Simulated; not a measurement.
# Co2In4S8, a composed functional: a self-consistent calculation at fixed positions

Program: an electronic-structure code (development build), plane waves with its own PAW datasets. The cell is a known structure type with other elements put in, at an estimated volume. It was generated, and needn't be a real material.

## Input

Lengths are in Å, energies in eV and positions fractional. Keys for the starting density, mixing and convergence are left out.

```yaml
crystal:
  lattice:
    - [0.0, 5.26940014, 5.26940014]
    - [5.26940014, 0.0, 5.26940014]
    - [5.26940014, 5.26940014, 0.0]
  atoms:
    - { symbol: Co, position: [0.0, 0.0, 0.0] }
    - { symbol: Co, position: [0.25, 0.25, 0.25] }
    - { symbol: In, position: [0.625, 0.625, 0.625] }
    - { symbol: In, position: [0.125, 0.625, 0.625] }
    - { symbol: In, position: [0.625, 0.625, 0.125] }
    - { symbol: In, position: [0.625, 0.125, 0.625] }
    - { symbol: S, position: [0.386, 0.386, 0.386] }
    - { symbol: S, position: [0.408, 0.864, 0.864] }
    - { symbol: S, position: [0.386, 0.386, 0.842] }
    - { symbol: S, position: [0.864, 0.408, 0.864] }
    - { symbol: S, position: [0.842, 0.386, 0.386] }
    - { symbol: S, position: [0.864, 0.864, 0.864] }
    - { symbol: S, position: [0.386, 0.842, 0.386] }
    - { symbol: S, position: [0.864, 0.864, 0.408] }
kpoints:
  mp_grid: { grid: [3, 3, 3], shift: [0.0, 0.0, 0.0] }
magnetization:
  spin_polarized: false
scf:
  occupations: { method: fermi_dirac }
  lower_state_search: "off"
hamiltonian:
  pseudopotentials: { kind: paw }
  xc: { exchange: r2scan, correlation: pbesol }
basis:
  ecutwfc: 500
```

## Result

- Free energy: -40028.3742 eV per cell, -2859.1696 eV per atom (its zero depends on the PAW datasets)
- Energy extrapolated to zero smearing: -40028.1171 eV per cell
- Valence electrons: 134
- k-points at the start of the run: 4
- Spin: not polarised

Electrons near each atom are the smooth valence density's integral over a sphere (radii in Å: Co 1.39, In 1.40, S 1.32). The spheres may overlap, only waves up to 11 Å⁻¹ are summed, and the values aren't ionic charges.

| Atom | Electrons |
|---|---|
| Co 1 | 16.06 |
| Co 2 | 16.06 |
| In 3 | 11.55 |
| In 4 | 11.55 |
| In 5 | 11.55 |
| In 6 | 11.55 |
| S 7 | 5.47 |
| S 8 | 5.47 |
| S 9 | 5.47 |
| S 10 | 5.47 |
| S 11 | 5.47 |
| S 12 | 5.47 |
| S 13 | 5.47 |
| S 14 | 5.47 |

Long-wave Fourier components of the smooth valence density, as its integral over the cell times exp(-iG·r), in electrons:

| h k l | d, Å | Re | Im |
|---|---|---|---|
| 0 0 1 | 6.085 | -2.90 | 2.90 |
| 0 1 0 | 6.085 | -2.90 | 2.90 |
| 1 0 0 | 6.085 | -2.90 | 2.90 |
| 1 1 1 | 6.085 | -2.90 | -2.90 |
| 0 1 -1 | 3.726 | 27.9 | 0.00 |
| 1 0 -1 | 3.726 | 27.9 | 0.00 |
| 1 1 2 | 3.726 | 27.9 | 0.00 |
| 1 2 1 | 3.726 | 27.9 | 0.00 |
| 1 -1 0 | 3.726 | 27.9 | 0.00 |
| 2 1 1 | 3.726 | 27.9 | 0.00 |
| 0 1 2 | 3.178 | 23.4 | 23.4 |
| 0 2 1 | 3.178 | 23.4 | 23.4 |
| 1 0 2 | 3.178 | 23.4 | 23.4 |
| 1 1 -1 | 3.178 | 23.4 | -23.4 |

This state isn't known to be the ground state.
